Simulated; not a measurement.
# RuKSe2O8, PBE: a self-consistent calculation at fixed positions

Program: an electronic-structure code (development build), plane waves with its own PAW datasets. The cell is a known structure type with other elements put in, then strained and with its atoms displaced. It was generated, and needn't be a real material.

## Input

Lengths are in Å, energies in eV and positions fractional. Keys for the starting density, mixing and convergence are left out.

```yaml
crystal:
  lattice:
    - [4.246414, 2.665182, 0.041645]
    - [4.212659, -2.611887, -0.100451]
    - [0.748612, -0.211086, -8.517502]
  atoms:
    - { symbol: Ru, position: [0.994214, 0.994316, 0.008851] }
    - { symbol: K, position: [0.018249, 0.993574, 0.50297] }
    - { symbol: Se, position: [0.36138, 0.387234, 0.802566] }
    - { symbol: Se, position: [0.617344, 0.631127, 0.204755] }
    - { symbol: O, position: [0.249829, 0.234971, 0.932963] }
    - { symbol: O, position: [0.768507, 0.761801, 0.054264] }
    - { symbol: O, position: [0.313878, 0.299155, 0.625897] }
    - { symbol: O, position: [0.699197, 0.679425, 0.370302] }
    - { symbol: O, position: [0.724774, 0.234666, 0.827409] }
    - { symbol: O, position: [0.757825, 0.284774, 0.176994] }
    - { symbol: O, position: [0.291017, 0.739982, 0.183574] }
    - { symbol: O, position: [0.246182, 0.702065, 0.822468] }
kpoints:
  mp_grid: { grid: [4, 4, 2], shift: [0.5, 0.0, 0.5] }
magnetization:
  spin_polarized: false
scf:
  occupations: { method: fermi_dirac }
  lower_state_search: "off"
hamiltonian:
  pseudopotentials: { kind: paw }
  xc: pbe
basis:
  ecutwfc: 420
```

## Result

- Free energy: -22880.1691 eV per cell, -1906.6808 eV per atom (its zero depends on the PAW datasets)
- Energy extrapolated to zero smearing: -22880.0675 eV per cell
- Valence electrons: 105
- k-points at the start of the run: 16
- Spin: not polarised

Electrons near each atom are the smooth valence density's integral over a sphere (radii in Å: Ru 1.40, K 1.40, Se 1.40, O 0.95). The spheres may overlap, only waves up to 11 Å⁻¹ are summed, and the values aren't ionic charges.

| Atom | Electrons |
|---|---|
| Ru 1 | 15.22 |
| K 2 | 7.79 |
| Se 3 | 19.97 |
| Se 4 | 19.54 |
| O 5 | 6.06 |
| O 6 | 5.83 |
| O 7 | 5.72 |
| O 8 | 5.86 |
| O 9 | 5.84 |
| O 10 | 5.92 |
| O 11 | 6.08 |
| O 12 | 6.20 |

Long-wave Fourier components of the smooth valence density, as its integral over the cell times exp(-iG·r), in electrons:

| h k l | d, Å | Re | Im |
|---|---|---|---|
| 0 0 1 | 8.503 | 28.5 | -0.64 |
| 1 0 0 | 4.503 | -3.70 | -1.25 |
| 0 1 0 | 4.434 | -4.99 | 1.29 |
| 0 0 2 | 4.252 | -7.68 | 0.39 |
| 1 1 0 | 4.210 | 20.2 | 1.28 |
| 0 1 1 | 4.092 | 29.8 | -0.28 |
| 1 0 1 | 3.990 | 30.3 | 1.47 |
| 1 0 -1 | 3.970 | -24.9 | 0.31 |
| 1 1 1 | 3.924 | -22.2 | 1.15 |
| 0 1 -1 | 3.788 | -24.1 | 0.48 |
| 1 1 -1 | 3.638 | 40.4 | 4.01 |
| 0 1 2 | 3.224 | 36.7 | -3.34 |
| 1 1 2 | 3.145 | -11.3 | -0.33 |
| 1 0 2 | 3.101 | 35.2 | -0.21 |

This state isn't known to be the ground state.
